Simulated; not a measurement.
# MgAsAg, r2SCAN: a self-consistent calculation at fixed positions

Program: an electronic-structure code (development build), plane waves with its own PAW datasets. The cell is a known structure type with other elements put in, at an estimated volume. It was generated, and needn't be a real material.

## Input

Lengths are in Å, energies in eV and positions fractional. Keys for the starting density, mixing and convergence are left out.

```yaml
crystal:
  lattice:
    - [0.0, 3.19247, 3.19247]
    - [3.19247, 0.0, 3.19247]
    - [3.19247, 3.19247, 0.0]
  atoms:
    - { symbol: Mg, position: [0.5, 0.5, 0.5] }
    - { symbol: As, position: [0.25, 0.25, 0.25] }
    - { symbol: Ag, position: [0.0, 0.0, 0.0] }
kpoints:
  mp_grid: { grid: [5, 5, 5], shift: [0.0, 0.0, 0.0] }
magnetization:
  spin_polarized: false
scf:
  occupations: { method: fermi_dirac }
  lower_state_search: "off"
hamiltonian:
  pseudopotentials: { kind: paw }
  xc: r2scan
basis:
  ecutwfc: 500
```

## Result

- Free energy: -14396.0358 eV per cell, -4798.6786 eV per atom (its zero depends on the PAW datasets)
- Energy extrapolated to zero smearing: -14396.0335 eV per cell
- Valence electrons: 44
- k-points at the start of the run: 10
- Spin: not polarised

Electrons near each atom are the smooth valence density's integral over a sphere (radii in Å: Mg 1.40, As 1.40, Ag 1.40). The spheres may overlap, only waves up to 11 Å⁻¹ are summed, and the values aren't ionic charges.

| Atom | Electrons |
|---|---|
| Mg 1 | 8.81 |
| As 2 | 14.20 |
| Ag 3 | 18.06 |

Long-wave Fourier components of the smooth valence density, as its integral over the cell times exp(-iG·r), in electrons:

| h k l | d, Å | Re | Im |
|---|---|---|---|
| 0 0 1 | 3.686 | 6.72 | -11.4 |
| 0 1 0 | 3.686 | 6.72 | -11.4 |
| 1 0 0 | 3.686 | 6.72 | -11.4 |
| 1 1 1 | 3.686 | 6.72 | 11.4 |
| 0 1 1 | 3.192 | 9.89 | 0.00 |
| 1 0 1 | 3.192 | 9.89 | 0.00 |
| 1 1 0 | 3.192 | 9.89 | 0.00 |
| 0 1 -1 | 2.257 | 23.9 | 0.00 |
| 1 0 -1 | 2.257 | 23.9 | 0.00 |
| 1 1 2 | 2.257 | 23.9 | 0.00 |
| 1 2 1 | 2.257 | 23.9 | 0.00 |
| 1 -1 0 | 2.257 | 23.9 | 0.00 |
| 2 1 1 | 2.257 | 23.9 | 0.00 |
| 0 1 2 | 1.925 | 2.33 | 6.77 |

This state isn't known to be the ground state.
